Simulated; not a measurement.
# Pb2Sb2O4Br2, a composed functional: a self-consistent calculation at fixed positions

Program: an electronic-structure code (development build), plane waves with its own PAW datasets. The cell is a known structure type with other elements put in, then strained and with its atoms displaced. It was generated, and needn't be a real material.

## Input

Lengths are in Å, energies in eV and positions fractional. Keys for the starting density, mixing and convergence are left out.

```yaml
crystal:
  lattice:
    - [5.735915, -0.019553, 0.015464]
    - [2.889324, -6.240696, -0.026517]
    - [-0.015036, -0.030476, -5.58278]
  atoms:
    - { symbol: Pb, position: [0.385939, 0.235102, 0.737972] }
    - { symbol: Pb, position: [0.668185, 0.749938, 0.242667] }
    - { symbol: Sb, position: [0.101512, 0.818233, 0.751144] }
    - { symbol: Sb, position: [0.926474, 0.147802, 0.254737] }
    - { symbol: O, position: [0.21493, 0.017894, 0.015083] }
    - { symbol: O, position: [0.740689, 0.001337, 0.508115] }
    - { symbol: O, position: [0.775143, 0.00682, 0.980999] }
    - { symbol: O, position: [0.255092, 0.990994, 0.521127] }
    - { symbol: Br, position: [0.770122, 0.489358, 0.753225] }
    - { symbol: Br, position: [0.226124, 0.503525, 0.254776] }
kpoints:
  mp_grid: { grid: [4, 3, 3], shift: [0.0, 0.5, 0.5] }
magnetization:
  spin_polarized: false
scf:
  occupations: { method: fermi_dirac }
  lower_state_search: "off"
hamiltonian:
  pseudopotentials: { kind: paw }
  xc:
    exchange: { pbe: { weight: 1.0, kappa: 0.867, mu: 0.2319 } }
    correlation: pbe
basis:
  ecutwfc: 420
```

## Result

- Free energy: -44709.6057 eV per cell, -4470.9606 eV per atom (its zero depends on the PAW datasets)
- Energy extrapolated to zero smearing: -44709.6057 eV per cell
- Valence electrons: 96
- k-points at the start of the run: 19
- Spin: not polarised

Electrons near each atom are the smooth valence density's integral over a sphere (radii in Å: Pb 1.40, Sb 1.40, O 0.95, Br 1.40). The spheres may overlap, only waves up to 11 Å⁻¹ are summed, and the values aren't ionic charges.

| Atom | Electrons |
|---|---|
| Pb 1 | 11.84 |
| Pb 2 | 11.81 |
| Sb 3 | 12.89 |
| Sb 4 | 13.06 |
| O 5 | 5.64 |
| O 6 | 5.60 |
| O 7 | 5.63 |
| O 8 | 5.60 |
| Br 9 | 6.09 |
| Br 10 | 6.10 |

Long-wave Fourier components of the smooth valence density, as its integral over the cell times exp(-iG·r), in electrons:

| h k l | d, Å | Re | Im |
|---|---|---|---|
| 0 1 0 | 6.231 | 25.1 | 0.53 |
| 0 0 1 | 5.582 | -0.66 | 1.17 |
| 1 1 0 | 5.224 | 4.43 | 2.34 |
| 1 0 0 | 5.197 | 9.83 | 0.62 |
| 0 1 1 | 4.181 | 0.83 | 0.41 |
| 0 1 -1 | 4.135 | -1.21 | 0.45 |
| 1 0 -1 | 3.822 | -13.6 | 4.28 |
| 1 1 -1 | 3.815 | 14.7 | -2.31 |
| 1 1 1 | 3.814 | -11.5 | 0.67 |
| 1 0 1 | 3.786 | 18.4 | -2.61 |
| 1 2 0 | 3.375 | 11.7 | -0.79 |
| 1 -1 0 | 3.353 | 11.7 | -2.24 |
| 0 2 0 | 3.115 | 0.46 | -3.99 |
| 1 2 1 | 2.896 | -34.0 | -1.77 |

This state isn't known to be the ground state.
